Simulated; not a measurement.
# CaF, r2SCAN: a self-consistent calculation at fixed positions

Program: an electronic-structure code (development build), plane waves with its own PAW datasets. The cell is a crystal's, with a point defect. It was generated, and needn't be a real material.

## Input

Lengths are in Å, energies in eV and positions fractional. Keys for the starting density, mixing and convergence are left out.

```yaml
crystal:
  lattice:
    - [-0.01885, 2.700602, 2.736092]
    - [2.776226, -0.036591, 2.753833]
    - [2.791629, 2.733746, -0.051994]
  atoms:
    - { symbol: Ca, position: [0.001321, 0.022546, 0.970537] }
    - { symbol: F, position: [0.223808, 0.227543, 0.286155] }
kpoints:
  mp_grid: { grid: [6, 6, 6], shift: [0.5, 0.0, 0.0] }
magnetization:
  spin_polarized: false
scf:
  occupations: { method: cold, width: 0.0149 }
  lower_state_search: "off"
hamiltonian:
  pseudopotentials: { kind: paw }
  xc: r2scan
basis:
  ecutwfc: 500
```

## Result

- Free energy: -2634.0122 eV per cell, -1317.0061 eV per atom (its zero depends on the PAW datasets)
- Energy extrapolated to zero smearing: -2634.0122 eV per cell
- Valence electrons: 17
- k-points at the start of the run: 108
- Spin: not polarised

Electrons near each atom are the smooth valence density's integral over a sphere (radii in Å: Ca 1.40, F 0.96). The spheres may overlap, only waves up to 11 Å⁻¹ are summed, and the values aren't ionic charges.

| Atom | Electrons |
|---|---|
| Ca 1 | 8.42 |
| F 2 | 6.74 |

Long-wave Fourier components of the smooth valence density, as its integral over the cell times exp(-iG·r), in electrons:

| h k l | d, Å | Re | Im |
|---|---|---|---|
| 0 0 1 | 3.233 | 4.51 | -4.43 |
| 0 1 0 | 3.209 | 6.63 | -6.44 |
| 1 0 0 | 3.181 | 6.77 | -5.61 |
| 1 1 1 | 3.153 | 5.37 | 5.81 |
| 0 1 1 | 2.793 | -0.07 | 0.68 |
| 1 1 0 | 2.770 | 0.11 | -2.39 |
| 1 0 1 | 2.735 | -0.17 | 1.24 |
| 1 0 -1 | 1.979 | 7.16 | 0.84 |
| 0 1 -1 | 1.971 | 7.03 | 0.30 |
| 1 -1 0 | 1.956 | 7.39 | 0.56 |
| 1 2 1 | 1.955 | 7.29 | 0.49 |
| 1 1 2 | 1.953 | 7.26 | 0.18 |
| 2 1 1 | 1.922 | 7.12 | 1.02 |
| 0 1 2 | 1.689 | 3.57 | 3.63 |

This state isn't known to be the ground state.
